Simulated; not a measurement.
# Zn10Te5Sb, PBE: a self-consistent calculation at fixed positions

Program: an electronic-structure code (development build), plane waves with its own PAW datasets. The cell is a crystal's, with a point defect. It was generated, and needn't be a real material.

## Input

Lengths are in Å, energies in eV and positions fractional. Keys for the starting density, mixing and convergence are left out.

```yaml
crystal:
  lattice:
    - [-3.972156, 3.879743, 5.522266]
    - [4.0828, -3.964299, 5.66073]
    - [3.956059, 3.948202, -5.582245]
  atoms:
    - { symbol: Zn, position: [0.811563, 0.291898, 0.796902] }
    - { symbol: Zn, position: [0.291201, 0.486322, 0.494629] }
    - { symbol: Zn, position: [0.528429, 0.01651, 0.219115] }
    - { symbol: Zn, position: [0.000904, 0.786212, 0.49981] }
    - { symbol: Zn, position: [0.687613, 0.504707, 0.555951] }
    - { symbol: Zn, position: [0.156096, 0.67374, 0.150983] }
    - { symbol: Zn, position: [0.967116, 0.182654, 0.486667] }
    - { symbol: Zn, position: [0.484239, 0.984499, 0.754383] }
    - { symbol: Zn, position: [0.023512, 0.029581, 0.038256] }
    - { symbol: Zn, position: [0.494697, 0.523064, 0.012873] }
    - { symbol: Te, position: [0.854139, 0.345185, 0.1601] }
    - { symbol: Te, position: [0.386244, 0.178566, 0.531302] }
    - { symbol: Sb, position: [0.189497, 0.712742, 0.902137] }
    - { symbol: Te, position: [0.663356, 0.868661, 0.535251] }
    - { symbol: Te, position: [0.211921, 0.260445, 0.989928] }
    - { symbol: Te, position: [0.771557, 0.749515, 0.025719] }
kpoints:
  mp_grid: { grid: [3, 3, 3], shift: [0.5, 0.0, 0.5] }
magnetization:
  spin_polarized: false
scf:
  occupations: { method: fermi_dirac }
  lower_state_search: "off"
hamiltonian:
  pseudopotentials: { kind: paw }
  xc: pbe
basis:
  ecutwfc: 420
```

## Result

- Free energy: -74571.4029 eV per cell, -4660.7127 eV per atom (its zero depends on the PAW datasets)
- Energy extrapolated to zero smearing: -74571.3100 eV per cell
- Valence electrons: 215
- k-points at the start of the run: 14
- Spin: not polarised

Electrons near each atom are the smooth valence density's integral over a sphere (radii in Å: Zn 1.40, Te 1.40, Sb 1.40). The spheres may overlap, only waves up to 11 Å⁻¹ are summed, and the values aren't ionic charges.

| Atom | Electrons |
|---|---|
| Zn 1 | 11.30 |
| Zn 2 | 11.03 |
| Zn 3 | 11.09 |
| Zn 4 | 10.98 |
| Zn 5 | 10.94 |
| Zn 6 | 11.31 |
| Zn 7 | 10.92 |
| Zn 8 | 11.08 |
| Zn 9 | 11.16 |
| Zn 10 | 11.05 |
| Te 11 | 14.17 |
| Te 12 | 14.17 |
| Sb 13 | 13.29 |
| Te 14 | 14.17 |
| Te 15 | 14.08 |
| Te 16 | 14.07 |

Long-wave Fourier components of the smooth valence density, as its integral over the cell times exp(-iG·r), in electrons:

| h k l | d, Å | Re | Im |
|---|---|---|---|
| 0 1 0 | 6.588 | 2.65 | -2.38 |
| 1 0 -1 | 6.466 | 17.7 | 1.73 |
| 0 1 -1 | 6.458 | -11.0 | 4.13 |
| 1 0 0 | 6.367 | 3.86 | 3.60 |
| 1 -1 0 | 5.618 | -1.20 | 4.57 |
| 0 0 1 | 5.597 | 8.60 | 0.96 |
| 1 1 -1 | 5.590 | 14.0 | -12.0 |
| 1 -1 -1 | 4.019 | -5.41 | 2.00 |
| 0 2 -1 | 4.012 | -9.11 | -1.87 |
| 1 1 0 | 3.961 | -6.91 | 2.93 |
| 1 1 -2 | 3.950 | 5.79 | 2.33 |
| 2 0 -1 | 3.915 | -10.7 | -1.12 |
| 1 -1 1 | 3.914 | 2.13 | 2.31 |
| 1 -2 0 | 3.434 | -15.6 | 3.63 |

This state isn't known to be the ground state.
